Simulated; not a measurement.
# Li2N2O6, PBE: a self-consistent calculation at fixed positions

Program: an electronic-structure code (development build), plane waves with its own PAW datasets. The cell is strained, with displaced atoms. It was generated, and needn't be a real material.

## Input

Lengths are in Å, energies in eV and positions fractional. Keys for the starting density, mixing and convergence are left out.

```yaml
crystal:
  lattice:
    - [1.963952, -4.372195, 0.060378]
    - [-0.03419, 2.660539, -4.103635]
    - [5.80735, -0.052054, 0.016123]
  atoms:
    - { symbol: Li, position: [0.026651, 0.003481, 0.974342] }
    - { symbol: Li, position: [0.980098, 0.502228, 0.515969] }
    - { symbol: "N", position: [0.499559, 0.751736, 0.745377] }
    - { symbol: "N", position: [0.504396, 0.251168, 0.249633] }
    - { symbol: O, position: [0.012355, 0.752215, 0.738227] }
    - { symbol: O, position: [0.507609, 0.247045, 0.745044] }
    - { symbol: O, position: [0.012026, 0.299959, 0.757716] }
    - { symbol: O, position: [0.020775, 0.261555, 0.236923] }
    - { symbol: O, position: [0.4967, 0.751385, 0.251869] }
    - { symbol: O, position: [0.944955, 0.730824, 0.26822] }
kpoints:
  mp_grid: { grid: [5, 5, 4], shift: [0.0, 0.5, 0.0] }
magnetization:
  spin_polarized: false
scf:
  occupations: { method: fermi_dirac }
  lower_state_search: "off"
hamiltonian:
  pseudopotentials: { kind: paw }
  xc: pbe
basis:
  ecutwfc: 420
```

## Result

- Free energy: -4549.7661 eV per cell, -454.9766 eV per atom (its zero depends on the PAW datasets)
- Energy extrapolated to zero smearing: -4549.5622 eV per cell
- Valence electrons: 52
- k-points at the start of the run: 51
- Spin: not polarised

Electrons near each atom are the smooth valence density's integral over a sphere (radii in Å: Li 1.40, N 1.02, O 0.95). The spheres may overlap, only waves up to 11 Å⁻¹ are summed, and the values aren't ionic charges.

| Atom | Electrons |
|---|---|
| Li 1 | 4.70 |
| Li 2 | 5.27 |
| N 3 | 3.91 |
| N 4 | 3.91 |
| O 5 | 5.25 |
| O 6 | 5.25 |
| O 7 | 5.21 |
| O 8 | 5.19 |
| O 9 | 5.18 |
| O 10 | 5.19 |

Long-wave Fourier components of the smooth valence density, as its integral over the cell times exp(-iG·r), in electrons:

| h k l | d, Å | Re | Im |
|---|---|---|---|
| 0 0 1 | 5.103 | -0.67 | 0.69 |
| 0 1 0 | 4.070 | -2.30 | 0.18 |
| 1 -1 0 | 4.038 | -0.71 | -0.67 |
| 1 0 1 | 3.987 | 1.61 | 0.02 |
| 1 -1 1 | 3.711 | 6.93 | -1.32 |
| 0 1 1 | 3.669 | 6.40 | -1.86 |
| 1 0 0 | 3.624 | 6.32 | 0.39 |
| 0 1 -1 | 2.848 | 1.52 | -1.15 |
| 1 0 2 | 2.812 | 1.42 | 0.09 |
| 1 -1 -1 | 2.808 | 0.86 | 3.64 |
| 0 0 2 | 2.551 | -23.6 | -0.08 |
| 1 -1 2 | 2.495 | 0.83 | 0.54 |
| 0 1 2 | 2.462 | 0.87 | 0.67 |
| 1 0 -1 | 2.453 | -1.16 | -1.37 |

This state isn't known to be the ground state.
